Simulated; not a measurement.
# BaF8B2, PBE: a self-consistent calculation at fixed positions

Program: an electronic-structure code (development build), plane waves with its own PAW datasets. The cell is disordered. It was generated, and needn't be a real material.

## Input

Lengths are in Å, energies in eV and positions fractional. Keys for the starting density, mixing and convergence are left out.

```yaml
crystal:
  lattice:
    - [5.526612, -0.108499, -0.340273]
    - [1.120286, 5.171468, 0.206716]
    - [-1.400385, -0.495865, 5.107068]
  atoms:
    - { symbol: Ba, position: [0.167362, 0.090466, 0.230288] }
    - { symbol: F, position: [0.638152, 0.036087, 0.712589] }
    - { symbol: F, position: [0.973156, 0.59737, 0.963896] }
    - { symbol: F, position: [0.591701, 0.442395, 0.27828] }
    - { symbol: F, position: [0.962525, 0.816197, 0.707311] }
    - { symbol: F, position: [0.743578, 0.923103, 0.387311] }
    - { symbol: F, position: [0.983426, 0.474112, 0.619409] }
    - { symbol: F, position: [0.371662, 0.249943, 0.815692] }
    - { symbol: F, position: [0.89312, 0.165632, 0.645286] }
    - { symbol: B, position: [0.313903, 0.645758, 0.654702] }
    - { symbol: B, position: [0.627344, 0.807881, 0.992922] }
kpoints:
  mp_grid: { grid: [4, 4, 4], shift: [0.5, 0.0, 0.0] }
magnetization:
  spin_polarized: false
scf:
  occupations: { method: fermi_dirac }
  lower_state_search: "off"
hamiltonian:
  pseudopotentials: { kind: paw }
  xc: pbe
basis:
  ecutwfc: 420
```

## Result

- Free energy: -12707.0071 eV per cell, -1155.1825 eV per atom (its zero depends on the PAW datasets)
- Energy extrapolated to zero smearing: -12706.8881 eV per cell
- Valence electrons: 72
- k-points at the start of the run: 32
- Spin: not polarised

Electrons near each atom are the smooth valence density's integral over a sphere (radii in Å: Ba 1.40, F 0.96, B 1.15). The spheres may overlap, only waves up to 11 Å⁻¹ are summed, and the values aren't ionic charges.

| Atom | Electrons |
|---|---|
| Ba 1 | 7.25 |
| F 2 | 6.56 |
| F 3 | 6.60 |
| F 4 | 6.52 |
| F 5 | 6.58 |
| F 6 | 6.59 |
| F 7 | 6.52 |
| F 8 | 6.55 |
| F 9 | 6.54 |
| B 10 | 1.89 |
| B 11 | 1.90 |

Long-wave Fourier components of the smooth valence density, as its integral over the cell times exp(-iG·r), in electrons:

| h k l | d, Å | Re | Im |
|---|---|---|---|
| 0 1 0 | 5.192 | 4.90 | -4.25 |
| 1 0 0 | 5.176 | 10.5 | 11.4 |
| 0 0 1 | 5.032 | -7.25 | 13.9 |
| 1 0 -1 | 4.332 | -1.63 | -18.1 |
| 1 1 0 | 4.010 | -8.92 | 12.8 |
| 0 1 -1 | 3.712 | -7.41 | -0.43 |
| 1 1 -1 | 3.672 | 8.11 | 7.60 |
| 0 1 1 | 3.523 | -3.92 | 5.09 |
| 1 -1 0 | 3.397 | 1.94 | -2.34 |
| 1 0 1 | 3.157 | -3.30 | 0.69 |
| 1 -1 -1 | 3.063 | 3.95 | -0.23 |
| 1 1 1 | 2.782 | -17.0 | -8.60 |
| 2 0 -1 | 2.656 | 17.4 | -10.4 |
| 1 -1 1 | 2.620 | -1.27 | -19.4 |

This state isn't known to be the ground state.
